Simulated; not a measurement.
# Au3Y, a composed functional: a self-consistent calculation at fixed positions

Program: an electronic-structure code (development build), plane waves with its own PAW datasets. The cell is a known structure type with other elements put in, at an estimated volume. It was generated, and needn't be a real material.

## Input

Lengths are in Å, energies in eV and positions fractional. Keys for the starting density, mixing and convergence are left out.

```yaml
crystal:
  lattice:
    - [4.308293, 0.0, 0.0]
    - [0.0, 4.308293, 0.0]
    - [0.0, 0.0, 4.308293]
  atoms:
    - { symbol: Au, position: [0.0, 0.5, 0.5] }
    - { symbol: Au, position: [0.5, 0.0, 0.5] }
    - { symbol: Au, position: [0.5, 0.5, 0.0] }
    - { symbol: "Y", position: [0.0, 0.0, 0.0] }
kpoints:
  mp_grid: { grid: [3, 3, 3], shift: [0, 0, 0] }
magnetization:
  spin_polarized: false
scf:
  occupations: { method: gaussian, width: 0.0457 }
hamiltonian:
  pseudopotentials: { kind: paw }
  xc: { exchange: pbesol, correlation: pbesol, exx: { coeff: 0.235 } }
basis:
  ecutwfc: 420
```

## Result

The hybrid ran on the mesh above. Its free energy and density were then corrected to a 4×4×4 mesh, by adding the change that a PBEsol run showed between the two meshes.

- Free energy: -42946.5571 eV per cell, -10736.6393 eV per atom (its zero depends on the PAW datasets)
- Valence electrons: 68
- k-points at the start of the run: 4
- Spin: not polarised

Electrons near each atom are the smooth valence density's integral over a sphere (radii in Å: Au 1.40, Y 1.40). The spheres may overlap, only waves up to 11 Å⁻¹ are summed, and the values aren't ionic charges.

| Atom | Electrons |
|---|---|
| Au 1 | 17.87 |
| Au 2 | 17.87 |
| Au 3 | 17.87 |
| Y 4 | 8.80 |

Long-wave Fourier components of the smooth valence density, as the integral over the cell of the density times exp(-iG·r), in electrons:

| h k l | d, Å | Re | Im |
|---|---|---|---|
| 0 0 1 | 4.308 | -7.72 | 0.00 |
| 0 1 0 | 4.308 | -7.72 | 0.00 |
| 1 0 0 | 4.308 | -7.72 | 0.00 |
| 0 1 1 | 3.046 | -6.62 | 0.00 |
| 0 1 -1 | 3.046 | -6.62 | 0.00 |
| 1 0 1 | 3.046 | -6.62 | 0.00 |
| 1 0 -1 | 3.046 | -6.62 | 0.00 |
| 1 1 0 | 3.046 | -6.62 | 0.00 |
| 1 -1 0 | 3.046 | -6.62 | 0.00 |
| 1 1 1 | 2.487 | 32.9 | 0.00 |
| 1 1 -1 | 2.487 | 32.9 | 0.00 |
| 1 -1 1 | 2.487 | 32.9 | 0.00 |
| 1 -1 -1 | 2.487 | 32.9 | 0.00 |
| 0 0 2 | 2.154 | 27.0 | 0.00 |

This state isn't known to be the ground state.
